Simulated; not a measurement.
# Ge3Yb3Ag3, PBE: a self-consistent calculation at fixed positions

Program: an electronic-structure code (development build), plane waves with its own PAW datasets. The cell is strained, with displaced atoms. It was generated, and needn't be a real material.

## Input

Lengths are in Å, energies in eV and positions fractional. Keys for the starting density, mixing and convergence are left out.

```yaml
crystal:
  lattice:
    - [7.107024, 0.004561, -0.013399]
    - [-3.549562, 6.217905, 0.018925]
    - [-0.007863, 0.008285, 4.174457]
  atoms:
    - { symbol: Ge, position: [0.979007, 0.010048, 0.015264] }
    - { symbol: Yb, position: [0.592236, 0.998637, 0.993625] }
    - { symbol: Yb, position: [0.424181, 0.416313, 0.024171] }
    - { symbol: Yb, position: [0.997313, 0.582769, 0.999446] }
    - { symbol: Ge, position: [0.331882, 0.670689, 0.48643] }
    - { symbol: Ge, position: [0.683695, 0.33748, 0.517425] }
    - { symbol: Ag, position: [0.244712, 0.000202, 0.503963] }
    - { symbol: Ag, position: [0.7632, 0.766442, 0.510046] }
    - { symbol: Ag, position: [0.013002, 0.268701, 0.484686] }
kpoints:
  mp_grid: { grid: [3, 3, 4], shift: [0.5, 0.5, 0.0] }
magnetization:
  spin_polarized: false
scf:
  occupations: { method: fermi_dirac }
  lower_state_search: "off"
hamiltonian:
  pseudopotentials: { kind: paw }
  xc: pbe
basis:
  ecutwfc: 420
```

## Result

- Free energy: -77046.0020 eV per cell, -8560.6669 eV per atom (its zero depends on the PAW datasets)
- Energy extrapolated to zero smearing: -77045.7785 eV per cell
- Valence electrons: 171
- k-points at the start of the run: 19
- Spin: not polarised

Electrons near each atom are the smooth valence density's integral over a sphere (radii in Å: Ge 1.40, Yb 1.40, Ag 1.40). The spheres may overlap, only waves up to 11 Å⁻¹ are summed, and the values aren't ionic charges.

| Atom | Electrons |
|---|---|
| Ge 1 | 13.06 |
| Yb 2 | 22.09 |
| Yb 3 | 22.04 |
| Yb 4 | 22.06 |
| Ge 5 | 13.06 |
| Ge 6 | 13.08 |
| Ag 7 | 18.08 |
| Ag 8 | 18.17 |
| Ag 9 | 18.23 |

Long-wave Fourier components of the smooth valence density, as its integral over the cell times exp(-iG·r), in electrons:

| h k l | d, Å | Re | Im |
|---|---|---|---|
| 0 1 0 | 6.220 | 1.03 | -0.39 |
| 1 0 0 | 6.174 | 4.56 | 3.06 |
| 1 -1 0 | 6.168 | 0.63 | 2.98 |
| 0 0 1 | 4.174 | 0.67 | -3.02 |
| 1 1 0 | 3.584 | -5.60 | 7.43 |
| 1 -2 0 | 3.580 | -1.24 | 8.13 |
| 2 -1 0 | 3.554 | -5.99 | -4.42 |
| 0 1 1 | 3.473 | -7.53 | 1.57 |
| 1 -1 -1 | 3.465 | -7.71 | 5.02 |
| 1 0 -1 | 3.460 | -4.36 | 4.51 |
| 0 1 -1 | 3.460 | -3.77 | -3.25 |
| 1 0 1 | 3.456 | -12.3 | 3.70 |
| 1 -1 1 | 3.449 | -1.54 | -2.11 |
| 0 2 0 | 3.110 | 21.1 | 5.31 |

This state isn't known to be the ground state.
